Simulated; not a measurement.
# Au4K2, PBE with spin-orbit coupling: a self-consistent calculation at fixed positions

Program: an electronic-structure code (development build), plane waves with its own PAW datasets. The cell is a known structure type with other elements put in, then strained and with its atoms displaced. It was generated, and needn't be a real material.

## Input

Lengths are in Å, energies in eV and positions fractional. Keys for the starting density, mixing and convergence are left out.

```yaml
crystal:
  lattice:
    - [0.021489, 4.70144, 0.004179]
    - [3.688663, -2.330303, 3.98739]
    - [3.728276, 2.364035, -4.004129]
  atoms:
    - { symbol: Au, position: [0.267753, 0.303893, 0.075122] }
    - { symbol: Au, position: [0.364972, 0.852522, 0.690916] }
    - { symbol: Au, position: [0.676351, 0.067521, 0.243923] }
    - { symbol: Au, position: [0.638232, 0.728033, 0.962784] }
    - { symbol: K, position: [0.912142, 0.694406, 0.336111] }
    - { symbol: K, position: [0.012936, 0.311166, 0.696429] }
kpoints:
  mp_grid: { grid: [5, 4, 4], shift: [0.0, 0.5, 0.0] }
magnetization:
  noncollinear: true
  spin_orbit: true
scf:
  occupations: { method: fermi_dirac, width: 0.0391 }
hamiltonian:
  pseudopotentials: { kind: paw_fr }
  xc: pbe
basis:
  ecutwfc: 420
```

## Result

- Free energy: -55821.7692 eV per cell, -9303.6282 eV per atom (its zero depends on the PAW datasets)
- Energy extrapolated to zero smearing: -55821.7644 eV per cell
- Valence electrons: 94
- k-points at the start of the run: 40
- Spin: spinor wavefunctions, with every site's spin moment under 0.01 μB

Electrons near each atom are the smooth valence density's integral over a sphere (radii in Å: Au 1.40, K 1.40). The spheres may overlap, only waves up to 11 Å⁻¹ are summed, and the values aren't ionic charges.

| Atom | Electrons |
|---|---|
| Au 1 | 18.00 |
| Au 2 | 17.82 |
| Au 3 | 18.14 |
| Au 4 | 18.14 |
| K 5 | 7.96 |
| K 6 | 7.93 |

Long-wave Fourier components of the smooth valence density, as its integral over the cell times exp(-iG·r), in electrons:

| h k l | d, Å | Re | Im |
|---|---|---|---|
| 0 0 1 | 5.450 | 18.9 | -4.08 |
| 0 1 0 | 5.425 | 11.7 | 7.20 |
| 1 0 0 | 4.056 | -15.3 | 1.50 |
| 1 -1 1 | 4.050 | 26.0 | 2.82 |
| 0 1 -1 | 3.998 | 8.54 | -0.12 |
| 1 0 1 | 3.987 | 5.12 | -1.76 |
| 1 -1 0 | 3.954 | 0.04 | 20.8 |
| 0 1 1 | 3.708 | -21.6 | -7.13 |
| 1 -1 2 | 2.824 | 39.4 | 3.13 |
| 1 1 0 | 2.822 | -21.4 | -4.50 |
| 1 0 -1 | 2.817 | -22.3 | 2.64 |
| 1 -2 1 | 2.806 | 8.60 | 5.28 |
| 1 0 2 | 2.749 | -21.8 | 0.20 |
| 1 1 1 | 2.744 | 17.1 | 6.84 |

This state isn't known to be the ground state.
